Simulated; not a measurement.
# Li4Ge6Si6, r2SCAN: a self-consistent calculation at fixed positions

Program: an electronic-structure code (development build), plane waves with its own PAW datasets. The cell is a known structure type with other elements put in, at an estimated volume. It was generated, and needn't be a real material.

## Input

Lengths are in Å, energies in eV and positions fractional. Keys for the starting density, mixing and convergence are left out.

```yaml
crystal:
  lattice:
    - [3.701532, 0.0, 0.0]
    - [1.850766, -4.896886, 0.0]
    - [0.0, 0.0, -13.138053]
  atoms:
    - { symbol: Li, position: [0.711, 0.578, 0.92] }
    - { symbol: Li, position: [0.289, 0.422, 0.42] }
    - { symbol: Li, position: [0.289, 0.422, 0.08] }
    - { symbol: Li, position: [0.711, 0.578, 0.58] }
    - { symbol: Ge, position: [0.127, 0.746, 0.956] }
    - { symbol: Ge, position: [0.873, 0.254, 0.456] }
    - { symbol: Ge, position: [0.873, 0.254, 0.044] }
    - { symbol: Ge, position: [0.127, 0.746, 0.544] }
    - { symbol: Si, position: [0.428, 0.144, 0.895] }
    - { symbol: Si, position: [0.572, 0.856, 0.395] }
    - { symbol: Si, position: [0.572, 0.856, 0.105] }
    - { symbol: Si, position: [0.428, 0.144, 0.605] }
    - { symbol: Si, position: [0.138, 0.724, 0.75] }
    - { symbol: Si, position: [0.862, 0.276, 0.25] }
    - { symbol: Ge, position: [0.836, 0.328, 0.75] }
    - { symbol: Ge, position: [0.164, 0.672, 0.25] }
kpoints:
  mp_grid: { grid: [5, 4, 2], shift: [0.0, 0.5, 0.0] }
magnetization:
  spin_polarized: false
scf:
  occupations: { method: fermi_dirac }
  lower_state_search: "off"
hamiltonian:
  pseudopotentials: { kind: paw }
  xc: r2scan
basis:
  ecutwfc: 500
```

## Result

- Free energy: -30461.7098 eV per cell, -1903.8569 eV per atom (its zero depends on the PAW datasets)
- Energy extrapolated to zero smearing: -30461.6265 eV per cell
- Valence electrons: 120
- k-points at the start of the run: 20
- Spin: not polarised

Electrons near each atom are the smooth valence density's integral over a sphere (radii in Å: Li 1.40, Ge 1.40, Si 1.40). The spheres may overlap, only waves up to 11 Å⁻¹ are summed, and the values aren't ionic charges.

| Atom | Electrons |
|---|---|
| Li 1 | 3.89 |
| Li 2 | 3.89 |
| Li 3 | 3.89 |
| Li 4 | 3.89 |
| Ge 5 | 13.20 |
| Ge 6 | 13.20 |
| Ge 7 | 13.20 |
| Ge 8 | 13.20 |
| Si 9 | 3.06 |
| Si 10 | 3.06 |
| Si 11 | 3.06 |
| Si 12 | 3.06 |
| Si 13 | 3.03 |
| Si 14 | 3.03 |
| Ge 15 | 12.95 |
| Ge 16 | 12.95 |

Long-wave Fourier components of the smooth valence density, as its integral over the cell times exp(-iG·r), in electrons:

| h k l | d, Å | Re | Im |
|---|---|---|---|
| 0 0 2 | 6.569 | 20.5 | 0.00 |
| 0 1 0 | 4.897 | -15.7 | 0.00 |
| 0 1 1 | 4.588 | 5.63 | 0.00 |
| 0 1 -1 | 4.588 | -5.63 | 0.00 |
| 0 1 2 | 3.926 | 6.94 | 0.00 |
| 0 1 -2 | 3.926 | 6.94 | 0.00 |
| 1 0 0 | 3.462 | 34.5 | 0.00 |
| 1 1 0 | 3.462 | 34.5 | 0.00 |
| 1 0 1 | 3.348 | -9.79 | 0.00 |
| 1 0 -1 | 3.348 | 9.79 | 0.00 |
| 1 1 1 | 3.348 | 9.80 | 0.00 |
| 1 1 -1 | 3.348 | -9.80 | 0.00 |
| 0 0 4 | 3.284 | 33.3 | 0.00 |
| 0 1 3 | 3.264 | -45.3 | 0.00 |

This state isn't known to be the ground state.
